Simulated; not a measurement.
# TmF3Rb, PBE +U with spin-orbit coupling: a self-consistent calculation at fixed positions

Program: an electronic-structure code (development build), plane waves with its own PAW datasets. The cell is a known structure type with other elements put in, at an estimated volume, with no exact symmetry. It was generated, and needn't be a real material.

## Input

Lengths are in Å, energies in eV and positions fractional. Keys for the starting density, mixing and convergence are left out.

```yaml
crystal:
  lattice:
    - [4.62274368, 0.0, 0.0]
    - [0.0, 4.62274368, 0.0]
    - [0.0, 0.0, 4.62274368]
  atoms:
    - { symbol: Tm, position: [0.003308816, 0.004301505, 0.004678723] }
    - { symbol: F, position: [0.503242149, 0.999901552, 0.001561521] }
    - { symbol: F, position: [0.999130664, 0.500262489, 0.999475337] }
    - { symbol: F, position: [0.996650388, 0.016462367, 0.50758046] }
    - { symbol: Rb, position: [0.504619423, 0.506574622, 0.495175189] }
kpoints:
  mp_grid: { grid: [4, 4, 4], shift: [0.0, 0.0, 0.0] }
magnetization:
  noncollinear: true
  spin_orbit: true
scf:
  occupations: { method: fermi_dirac, width: 0.0168 }
hamiltonian:
  pseudopotentials: { kind: paw_fr }
  xc: pbe
  hubbard:
    projectors: all-electron-ortho-atomic
    sites: [{ species: Tm, l: f, u_eff: 5.33 }]
basis:
  ecutwfc: 420
```

## Result

- Free energy: -18626.1163 eV per cell, -3725.2233 eV per atom (its zero depends on the PAW datasets)
- Energy extrapolated to zero smearing: -18626.1072 eV per cell
- Valence electrons: 53
- k-points at the start of the run: 36
- Spin: spinor wavefunctions, with every site's spin moment under 0.01 μB

Electrons near each atom are the smooth valence density's integral over a sphere (radii in Å: Tm 1.40, F 0.96, Rb 1.40). The spheres may overlap, only waves up to 11 Å⁻¹ are summed, and the values aren't ionic charges.

| Atom | Electrons |
|---|---|
| Tm 1 | 20.93 |
| F 2 | 6.70 |
| F 3 | 6.70 |
| F 4 | 6.70 |
| Rb 5 | 7.38 |

Eigenvalues of the Hubbard occupation matrices (spin and orbital together):

- Tm 1 4f: 0.39 0.39 1.00 1.00 1.00 1.00 1.00 1.00 1.00 1.00 1.00 1.00 1.00 1.00

Long-wave Fourier components of the smooth valence density, as its integral over the cell times exp(-iG·r), in electrons:

| h k l | d, Å | Re | Im |
|---|---|---|---|
| 0 0 1 | 4.623 | 19.3 | -0.48 |
| 0 1 0 | 4.623 | 19.3 | -0.91 |
| 1 0 0 | 4.623 | 19.3 | 0.09 |
| 0 1 1 | 3.269 | 15.5 | -0.18 |
| 0 1 -1 | 3.269 | 15.4 | 0.13 |
| 1 0 1 | 3.269 | 15.4 | -0.45 |
| 1 0 -1 | 3.269 | 15.4 | -0.46 |
| 1 1 0 | 3.269 | 15.4 | -1.50 |
| 1 -1 0 | 3.269 | 15.4 | 0.96 |
| 1 1 1 | 2.669 | -4.16 | -0.22 |
| 1 1 -1 | 2.669 | -4.14 | 0.31 |
| 1 -1 1 | 2.669 | -4.15 | -0.79 |
| 1 -1 -1 | 2.669 | -4.10 | -0.26 |
| 0 0 2 | 2.311 | 29.9 | -1.13 |

A later search on this cell and these settings reached a state 277 meV per atom lower, so the state above isn't the ground state. An open f shell has many self-consistent states, and a run often ends in a higher one.
